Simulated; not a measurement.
# Rh4Sn4, a composed functional: a self-consistent calculation at fixed positions

Program: an electronic-structure code (development build), plane waves with its own PAW datasets. The cell is strained, with displaced atoms. It was generated, and needn't be a real material.

## Input

Lengths are in Å, energies in eV and positions fractional. Keys for the starting density, mixing and convergence are left out.

```yaml
crystal:
  lattice:
    - [5.243452, -0.017104, -0.026191]
    - [-0.017104, 5.171353, 0.071889]
    - [-0.026191, 0.071889, 5.107393]
  atoms:
    - { symbol: Rh, position: [0.093741, 0.098595, 0.112277] }
    - { symbol: Rh, position: [0.401087, 0.907029, 0.583601] }
    - { symbol: Rh, position: [0.582835, 0.425246, 0.887409] }
    - { symbol: Rh, position: [0.880502, 0.622518, 0.382409] }
    - { symbol: Sn, position: [0.403018, 0.410303, 0.40719] }
    - { symbol: Sn, position: [0.093158, 0.61888, 0.901477] }
    - { symbol: Sn, position: [0.898851, 0.105309, 0.589894] }
    - { symbol: Sn, position: [0.612736, 0.904986, 0.107796] }
kpoints:
  mp_grid: { grid: [2, 2, 2], shift: [0, 0, 0] }
magnetization:
  spin_polarized: false
scf:
  occupations: { method: fermi_dirac }
hamiltonian:
  pseudopotentials: { kind: paw }
  xc:
    exchange: pbe
    correlation: pbe
    exx: { coeff: 0.182, omega: 0.221 }
basis:
  ecutwfc: 420
```

## Result

The hybrid ran on the mesh above. Its free energy and density were then corrected to a 4×4×4 mesh, by adding the change that a PBE run showed between the two meshes.

- Free energy: -49729.7155 eV per cell, -6216.2144 eV per atom (its zero depends on the PAW datasets)
- Valence electrons: 124
- k-points at the start of the run: 8
- Spin: not polarised

Electrons near each atom are the smooth valence density's integral over a sphere (radii in Å: Rh 1.40, Sn 1.40). The spheres may overlap, only waves up to 11 Å⁻¹ are summed, and the values aren't ionic charges.

| Atom | Electrons |
|---|---|
| Rh 1 | 16.35 |
| Rh 2 | 16.37 |
| Rh 3 | 16.33 |
| Rh 4 | 16.45 |
| Sn 5 | 12.41 |
| Sn 6 | 12.37 |
| Sn 7 | 12.37 |
| Sn 8 | 12.48 |

Long-wave Fourier components of the smooth valence density, as the integral over the cell of the density times exp(-iG·r), in electrons:

| h k l | d, Å | Re | Im |
|---|---|---|---|
| 1 0 0 | 5.243 | -1.06 | 1.97 |
| 0 1 0 | 5.170 | 0.98 | 4.16 |
| 0 0 1 | 5.106 | -2.16 | -3.17 |
| 1 -1 0 | 3.693 | 6.45 | -5.78 |
| 0 1 1 | 3.684 | -0.98 | -6.71 |
| 1 0 -1 | 3.676 | 0.82 | 7.26 |
| 1 1 0 | 3.670 | 1.45 | -4.92 |
| 1 0 1 | 3.640 | 4.34 | -7.74 |
| 0 1 -1 | 3.583 | -3.57 | -0.53 |
| 1 -1 -1 | 3.031 | 4.89 | 14.7 |
| 1 1 1 | 2.998 | 4.23 | 17.9 |
| 1 1 -1 | 2.962 | 5.75 | -14.7 |
| 1 -1 1 | 2.955 | 6.18 | -14.7 |
| 2 0 0 | 2.622 | 20.6 | 1.42 |

This state isn't known to be the ground state.
